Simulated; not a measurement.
# Cd2Hg2O4, a composed functional: a self-consistent calculation at fixed positions

Program: an electronic-structure code (development build), plane waves with its own PAW datasets. The cell is strained, with displaced atoms. It was generated, and needn't be a real material.

## Input

Lengths are in Å, energies in eV and positions fractional. Keys for the starting density, mixing and convergence are left out.

```yaml
crystal:
  lattice:
    - [2.98193, 5.416803, 0.026876]
    - [2.848479, -1.729147, 0.006231]
    - [0.102962, -0.015069, -6.058722]
  atoms:
    - { symbol: Cd, position: [0.027147, 0.011342, 0.9813] }
    - { symbol: Cd, position: [0.501437, 0.492123, 0.986569] }
    - { symbol: Hg, position: [0.267327, 0.734467, 0.509162] }
    - { symbol: Hg, position: [0.747123, 0.264347, 0.540044] }
    - { symbol: O, position: [0.174161, 0.463396, 0.21838] }
    - { symbol: O, position: [0.686584, 0.980046, 0.226696] }
    - { symbol: O, position: [0.310032, 0.027268, 0.804217] }
    - { symbol: O, position: [0.830945, 0.471789, 0.79076] }
kpoints:
  mp_grid: { grid: [3, 5, 3], shift: [0.5, 0.5, 0.0] }
magnetization:
  spin_polarized: false
scf:
  occupations: { method: fermi_dirac }
  lower_state_search: "off"
hamiltonian:
  pseudopotentials: { kind: paw }
  xc:
    exchange: { pbe: { weight: 1.0, kappa: 0.516, mu: 0.1035 } }
    correlation: lyp
basis:
  ecutwfc: 420
```

## Result

- Free energy: -45727.6271 eV per cell, -5715.9534 eV per atom (its zero depends on the PAW datasets)
- Energy extrapolated to zero smearing: -45727.6242 eV per cell
- Valence electrons: 104
- k-points at the start of the run: 23
- Spin: not polarised

Electrons near each atom are the smooth valence density's integral over a sphere (radii in Å: Cd 1.40, Hg 1.40, O 0.95). The spheres may overlap, only waves up to 11 Å⁻¹ are summed, and the values aren't ionic charges.

| Atom | Electrons |
|---|---|
| Cd 1 | 18.77 |
| Cd 2 | 18.61 |
| Hg 3 | 18.63 |
| Hg 4 | 19.11 |
| O 5 | 5.53 |
| O 6 | 5.46 |
| O 7 | 5.62 |
| O 8 | 5.79 |

Long-wave Fourier components of the smooth valence density, as its integral over the cell times exp(-iG·r), in electrons:

| h k l | d, Å | Re | Im |
|---|---|---|---|
| 1 0 0 | 6.178 | -1.42 | -2.87 |
| 0 0 1 | 6.059 | 6.29 | 8.46 |
| 1 0 1 | 4.331 | -0.39 | -2.23 |
| 1 0 -1 | 4.321 | 4.13 | -3.52 |
| 0 1 0 | 3.329 | -2.44 | -3.84 |
| 2 0 0 | 3.089 | -10.0 | -2.48 |
| 0 0 2 | 3.030 | 34.0 | -0.08 |
| 1 -1 0 | 2.984 | -3.66 | -0.15 |
| 0 1 1 | 2.935 | 5.85 | -2.66 |
| 0 1 -1 | 2.901 | -1.17 | -2.38 |
| 1 1 0 | 2.880 | 41.0 | -4.35 |
| 2 0 1 | 2.755 | 32.4 | -6.55 |
| 2 0 -1 | 2.749 | 56.2 | -4.93 |
| 1 0 2 | 2.723 | 2.41 | -2.88 |

This state isn't known to be the ground state.
